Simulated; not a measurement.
# La2Se2, PBE: a self-consistent calculation at fixed positions

Program: an electronic-structure code (development build), plane waves with its own PAW datasets. The cell is strained, with displaced atoms. It was generated, and needn't be a real material.

## Input

Lengths are in Å, energies in eV and positions fractional. Keys for the starting density, mixing and convergence are left out.

```yaml
crystal:
  lattice:
    - [-2.957625, -0.064605, 3.154845]
    - [2.811016, 0.103808, 3.008236]
    - [0.168413, 6.066042, 0.039203]
  atoms:
    - { symbol: La, position: [0.01214, 0.012435, 0.020956] }
    - { symbol: La, position: [0.473728, 0.514266, 0.504124] }
    - { symbol: Se, position: [0.016675, 0.996619, 0.501793] }
    - { symbol: Se, position: [0.510245, 0.486406, 0.01533] }
kpoints:
  mp_grid: { grid: [4, 5, 3], shift: [0.5, 0.5, 0.5] }
magnetization:
  spin_polarized: false
scf:
  occupations: { method: gaussian, width: 0.0211 }
  lower_state_search: "off"
hamiltonian:
  pseudopotentials: { kind: paw }
  xc: pbe
basis:
  ecutwfc: 420
```

## Result

- Free energy: -23445.7989 eV per cell, -5861.4497 eV per atom (its zero depends on the PAW datasets)
- Energy extrapolated to zero smearing: -23445.7985 eV per cell
- Valence electrons: 54
- k-points at the start of the run: 30
- Spin: not polarised

Electrons near each atom are the smooth valence density's integral over a sphere (radii in Å: La 1.40, Se 1.40). The spheres may overlap, only waves up to 11 Å⁻¹ are summed, and the values aren't ionic charges.

| Atom | Electrons |
|---|---|
| La 1 | 8.28 |
| La 2 | 8.31 |
| Se 3 | 15.25 |
| Se 4 | 15.23 |

Long-wave Fourier components of the smooth valence density, as its integral over the cell times exp(-iG·r), in electrons:

| h k l | d, Å | Re | Im |
|---|---|---|---|
| 0 0 1 | 6.058 | -0.13 | -2.11 |
| 1 0 0 | 4.313 | 0.02 | -2.10 |
| 0 1 0 | 4.104 | 0.05 | -0.76 |
| 1 0 -1 | 3.569 | -13.8 | 2.04 |
| 0 1 1 | 3.481 | -13.9 | -1.63 |
| 1 0 1 | 3.461 | -13.8 | 2.95 |
| 0 1 -1 | 3.320 | -13.6 | -2.53 |
| 1 1 0 | 3.078 | 30.6 | -1.02 |
| 0 0 2 | 3.029 | 29.7 | -3.62 |
| 1 -1 0 | 2.878 | 28.2 | -1.99 |
| 1 1 1 | 2.761 | -0.13 | -0.96 |
| 1 1 -1 | 2.728 | -0.04 | 1.54 |
| 1 -1 -1 | 2.660 | 0.14 | 0.19 |
| 1 -1 1 | 2.544 | -0.15 | -2.05 |

This state isn't known to be the ground state.
